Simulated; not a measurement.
# Ge2PtOs2, a composed functional: a self-consistent calculation at fixed positions

Program: an electronic-structure code (development build), plane waves with its own PAW datasets. The cell is a known structure type with other elements put in, then strained and with its atoms displaced. It was generated, and needn't be a real material.

## Input

Lengths are in Å, energies in eV and positions fractional. Keys for the starting density, mixing and convergence are left out.

```yaml
crystal:
  lattice:
    - [0.074867, 4.030364, -0.02268]
    - [4.026009, 0.074867, 0.096552]
    - [1.937794, 2.079076, -4.63232]
  atoms:
    - { symbol: Ge, position: [0.352679, 0.365005, 0.271331] }
    - { symbol: Ge, position: [0.631722, 0.614866, 0.763906] }
    - { symbol: Pt, position: [0.002458, 0.994316, 0.993259] }
    - { symbol: Os, position: [0.735315, 0.246594, 0.516206] }
    - { symbol: Os, position: [0.227567, 0.746998, 0.510159] }
kpoints:
  mp_grid: { grid: [3, 3, 3], shift: [0, 0, 0] }
magnetization:
  spin_polarized: false
scf:
  occupations: { method: fermi_dirac }
hamiltonian:
  pseudopotentials: { kind: paw }
  xc:
    exchange: hjs_pbesol
    correlation: pbesol
    exx: { coeff: 0.339, omega: 0.155 }
basis:
  ecutwfc: 420
```

## Result

The hybrid ran on the mesh above. Its free energy and density were then corrected to a 5×5×4 mesh, by adding the change that a PBEsol run showed between the two meshes.

- Free energy: -43572.7079 eV per cell, -8714.5416 eV per atom (its zero depends on the PAW datasets)
- Valence electrons: 78
- k-points at the start of the run: 14
- Spin: not polarised

Electrons near each atom are the smooth valence density's integral over a sphere (radii in Å: Ge 1.40, Pt 1.40, Os 1.40). The spheres may overlap, only waves up to 11 Å⁻¹ are summed, and the values aren't ionic charges.

| Atom | Electrons |
|---|---|
| Ge 1 | 14.10 |
| Ge 2 | 14.08 |
| Pt 3 | 16.82 |
| Os 4 | 15.30 |
| Os 5 | 15.34 |

Long-wave Fourier components of the smooth valence density, as its integral over the cell times exp(-iG·r), in electrons:

| h k l | d, Å | Re | Im |
|---|---|---|---|
| 0 0 1 | 4.665 | -11.0 | 2.74 |
| 0 1 0 | 3.759 | -2.35 | -0.51 |
| 1 0 1 | 3.715 | -4.34 | 1.31 |
| 1 0 0 | 3.681 | -0.40 | -0.81 |
| 0 1 1 | 3.629 | -1.69 | 1.66 |
| 1 1 1 | 2.901 | 11.9 | -0.27 |
| 1 -1 0 | 2.793 | 11.8 | -2.45 |
| 0 1 -1 | 2.520 | 21.2 | 2.06 |
| 1 1 0 | 2.492 | 21.7 | 1.99 |
| 1 0 2 | 2.477 | 21.2 | -1.42 |
| 1 0 -1 | 2.447 | 21.8 | 1.57 |
| 1 -1 1 | 2.443 | 24.0 | 0.00 |
| 1 1 2 | 2.435 | 23.3 | 0.44 |
| 0 1 2 | 2.404 | 20.3 | -0.83 |

This state isn't known to be the ground state.
